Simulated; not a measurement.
# SLa, r2SCAN: a self-consistent calculation at fixed positions

Program: an electronic-structure code (development build), plane waves with its own PAW datasets. The cell is a known structure type with other elements put in, at an estimated volume. It was generated, and needn't be a real material.

## Input

Lengths are in Å, energies in eV and positions fractional. Keys for the starting density, mixing and convergence are left out.

```yaml
crystal:
  lattice:
    - [0.0, 2.833622, 2.833622]
    - [2.833622, 0.0, 2.833622]
    - [2.833622, 2.833622, 0.0]
  atoms:
    - { symbol: S, position: [0.5, 0.5, 0.5] }
    - { symbol: La, position: [0.0, 0.0, 0.0] }
kpoints:
  mp_grid: { grid: [6, 6, 6], shift: [0.0, 0.0, 0.0] }
magnetization:
  spin_polarized: false
scf:
  occupations: { method: cold, width: 0.0974 }
  lower_state_search: "off"
hamiltonian:
  pseudopotentials: { kind: paw }
  xc: r2scan
basis:
  ecutwfc: 500
```

## Result

- Free energy: -7175.1990 eV per cell, -3587.5995 eV per atom (its zero depends on the PAW datasets)
- Energy extrapolated to zero smearing: -7175.1978 eV per cell
- Valence electrons: 17
- k-points at the start of the run: 16
- Spin: not polarised

Electrons near each atom are the smooth valence density's integral over a sphere (radii in Å: S 1.32, La 1.40). The spheres may overlap, only waves up to 11 Å⁻¹ are summed, and the values aren't ionic charges.

| Atom | Electrons |
|---|---|
| S 1 | 5.59 |
| La 2 | 8.33 |

Long-wave Fourier components of the smooth valence density, as its integral over the cell times exp(-iG·r), in electrons:

| h k l | d, Å | Re | Im |
|---|---|---|---|
| 0 0 1 | 3.272 | 1.53 | 0.00 |
| 0 1 0 | 3.272 | 1.53 | 0.00 |
| 1 0 0 | 3.272 | 1.53 | 0.00 |
| 1 1 1 | 3.272 | 1.53 | 0.00 |
| 0 1 1 | 2.834 | 6.04 | 0.00 |
| 1 0 1 | 2.834 | 6.04 | 0.00 |
| 1 1 0 | 2.834 | 6.04 | 0.00 |
| 0 1 -1 | 2.004 | 2.21 | 0.00 |
| 1 0 -1 | 2.004 | 2.21 | 0.00 |
| 1 1 2 | 2.004 | 2.21 | 0.00 |
| 1 -1 0 | 2.004 | 2.21 | 0.00 |
| 1 2 1 | 2.004 | 2.21 | 0.00 |
| 2 1 1 | 2.004 | 2.21 | 0.00 |
| 0 1 2 | 1.709 | 0.39 | 0.00 |

This state isn't known to be the ground state.
